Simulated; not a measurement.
# Re3Li12, a composed functional: a self-consistent calculation at fixed positions

Program: an electronic-structure code (development build), plane waves with its own PAW datasets. The cell is a known structure type with other elements put in, then strained and with its atoms displaced. It was generated, and needn't be a real material.

## Input

Lengths are in Å, energies in eV and positions fractional. Keys for the starting density, mixing and convergence are left out.

```yaml
crystal:
  lattice:
    - [4.993147, -0.016157, 0.01212]
    - [2.523849, -8.485825, 0.006863]
    - [0.877733, -0.002415, -4.864723]
  atoms:
    - { symbol: Re, position: [0.317958, 0.269455, 0.208415] }
    - { symbol: Re, position: [0.538686, 0.734081, 0.228517] }
    - { symbol: Li, position: [0.285534, 0.007146, 0.000879] }
    - { symbol: Re, position: [0.750305, 0.008576, 0.861592] }
    - { symbol: Li, position: [0.592034, 0.007177, 0.354055] }
    - { symbol: Li, position: [0.815439, 0.249191, 0.090758] }
    - { symbol: Li, position: [0.018977, 0.761507, 0.068336] }
    - { symbol: Li, position: [0.439543, 0.259808, 0.677062] }
    - { symbol: Li, position: [0.68669, 0.738051, 0.679839] }
    - { symbol: Li, position: [0.021826, 0.141803, 0.566917] }
    - { symbol: Li, position: [0.157785, 0.85917, 0.537133] }
    - { symbol: Li, position: [0.801422, 0.453098, 0.474578] }
    - { symbol: Li, position: [0.297316, 0.511064, 0.446441] }
    - { symbol: Li, position: [0.996582, 0.495127, 0.9092] }
    - { symbol: Li, position: [0.502166, 0.504916, 0.960621] }
kpoints:
  mp_grid: { grid: [4, 2, 4], shift: [0.0, 0.5, 0.0] }
magnetization:
  spin_polarized: false
scf:
  occupations: { method: fermi_dirac }
  lower_state_search: "off"
hamiltonian:
  pseudopotentials: { kind: paw }
  xc:
    exchange: { pbe: { weight: 1.0, kappa: 1.186, mu: 0.191 } }
    correlation: pbe
basis:
  ecutwfc: 420
```

## Result

- Free energy: -34938.3068 eV per cell, -2329.2205 eV per atom (its zero depends on the PAW datasets)
- Energy extrapolated to zero smearing: -34938.0661 eV per cell
- Valence electrons: 81
- k-points at the start of the run: 16
- Spin: not polarised

Electrons near each atom are the smooth valence density's integral over a sphere (radii in Å: Re 1.40, Li 1.40). The spheres may overlap, only waves up to 11 Å⁻¹ are summed, and the values aren't ionic charges.

| Atom | Electrons |
|---|---|
| Re 1 | 13.54 |
| Re 2 | 13.50 |
| Li 3 | 3.24 |
| Re 4 | 13.55 |
| Li 5 | 3.30 |
| Li 6 | 3.16 |
| Li 7 | 3.09 |
| Li 8 | 3.20 |
| Li 9 | 3.06 |
| Li 10 | 3.14 |
| Li 11 | 3.23 |
| Li 12 | 2.86 |
| Li 13 | 3.03 |
| Li 14 | 2.84 |
| Li 15 | 3.01 |

Long-wave Fourier components of the smooth valence density, as its integral over the cell times exp(-iG·r), in electrons:

| h k l | d, Å | Re | Im |
|---|---|---|---|
| 0 1 0 | 8.478 | 8.73 | -1.60 |
| 0 0 1 | 4.867 | 10.6 | -11.9 |
| 1 1 0 | 4.729 | -9.42 | 5.20 |
| 1 0 0 | 4.713 | -14.8 | 3.78 |
| 0 2 0 | 4.239 | -7.37 | 0.06 |
| 0 1 -1 | 4.221 | 4.56 | -10.1 |
| 0 1 1 | 4.221 | 5.89 | 7.73 |
| 1 2 0 | 3.721 | 14.8 | 14.0 |
| 1 1 1 | 3.719 | -12.6 | 14.3 |
| 1 0 1 | 3.712 | -14.3 | 17.6 |
| 1 -1 0 | 3.697 | 11.3 | 12.7 |
| 0 2 -1 | 3.197 | 0.74 | -21.6 |
| 0 2 1 | 3.196 | 3.66 | 19.5 |
| 1 2 1 | 3.165 | 1.05 | -2.55 |

This state isn't known to be the ground state.
